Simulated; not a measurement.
# Ga4Ag4, PBE: a self-consistent calculation at fixed positions

Program: an electronic-structure code (development build), plane waves with its own PAW datasets. The cell is strained, with displaced atoms. It was generated, and needn't be a real material.

## Input

Lengths are in Å, energies in eV and positions fractional. Keys for the starting density, mixing and convergence are left out.

```yaml
crystal:
  lattice:
    - [3.148457, 0.057065, -3.149945]
    - [0.082673, 6.158974, -0.031457]
    - [3.291196, 0.025608, 3.292684]
  atoms:
    - { symbol: Ga, position: [0.997165, 0.24537, 0.510058] }
    - { symbol: Ga, position: [0.979795, 0.742534, 0.509646] }
    - { symbol: Ga, position: [0.492794, 0.239918, 0.006363] }
    - { symbol: Ga, position: [0.502766, 0.747926, 0.006038] }
    - { symbol: Ag, position: [0.991656, 0.000472, 0.998544] }
    - { symbol: Ag, position: [0.01528, 0.488948, 0.011084] }
    - { symbol: Ag, position: [0.504499, 0.005517, 0.509241] }
    - { symbol: Ag, position: [0.490436, 0.510156, 0.507929] }
kpoints:
  mp_grid: { grid: [4, 3, 4], shift: [0.5, 0.5, 0.0] }
magnetization:
  spin_polarized: false
scf:
  occupations: { method: fermi_dirac }
  lower_state_search: "off"
hamiltonian:
  pseudopotentials: { kind: paw }
  xc: pbe
basis:
  ecutwfc: 420
```

## Result

- Free energy: -45493.3059 eV per cell, -5686.6632 eV per atom (its zero depends on the PAW datasets)
- Energy extrapolated to zero smearing: -45493.2648 eV per cell
- Valence electrons: 128
- k-points at the start of the run: 24
- Spin: not polarised

Electrons near each atom are the smooth valence density's integral over a sphere (radii in Å: Ga 1.40, Ag 1.40). The spheres may overlap, only waves up to 11 Å⁻¹ are summed, and the values aren't ionic charges.

| Atom | Electrons |
|---|---|
| Ga 1 | 12.10 |
| Ga 2 | 12.10 |
| Ga 3 | 12.12 |
| Ga 4 | 12.08 |
| Ag 5 | 18.21 |
| Ag 6 | 18.19 |
| Ag 7 | 18.22 |
| Ag 8 | 18.20 |

Long-wave Fourier components of the smooth valence density, as its integral over the cell times exp(-iG·r), in electrons:

| h k l | d, Å | Re | Im |
|---|---|---|---|
| 0 1 0 | 6.157 | 0.44 | -0.72 |
| 0 0 1 | 4.655 | 0.03 | 1.25 |
| 1 0 0 | 4.452 | -0.14 | 0.08 |
| 0 1 1 | 3.734 | 0.66 | -0.22 |
| 0 1 -1 | 3.693 | 0.82 | -2.65 |
| 1 1 0 | 3.653 | -2.37 | 1.73 |
| 1 -1 0 | 3.564 | 1.08 | 4.79 |
| 1 0 -1 | 3.219 | 15.4 | -1.45 |
| 1 0 1 | 3.217 | 15.1 | -2.10 |
| 0 2 0 | 3.079 | 14.5 | -3.63 |
| 1 1 1 | 2.883 | 0.13 | 1.12 |
| 1 1 -1 | 2.865 | 0.08 | -0.56 |
| 1 -1 -1 | 2.840 | -0.45 | 0.34 |
| 1 -1 1 | 2.820 | -0.41 | 2.09 |

This state isn't known to be the ground state.
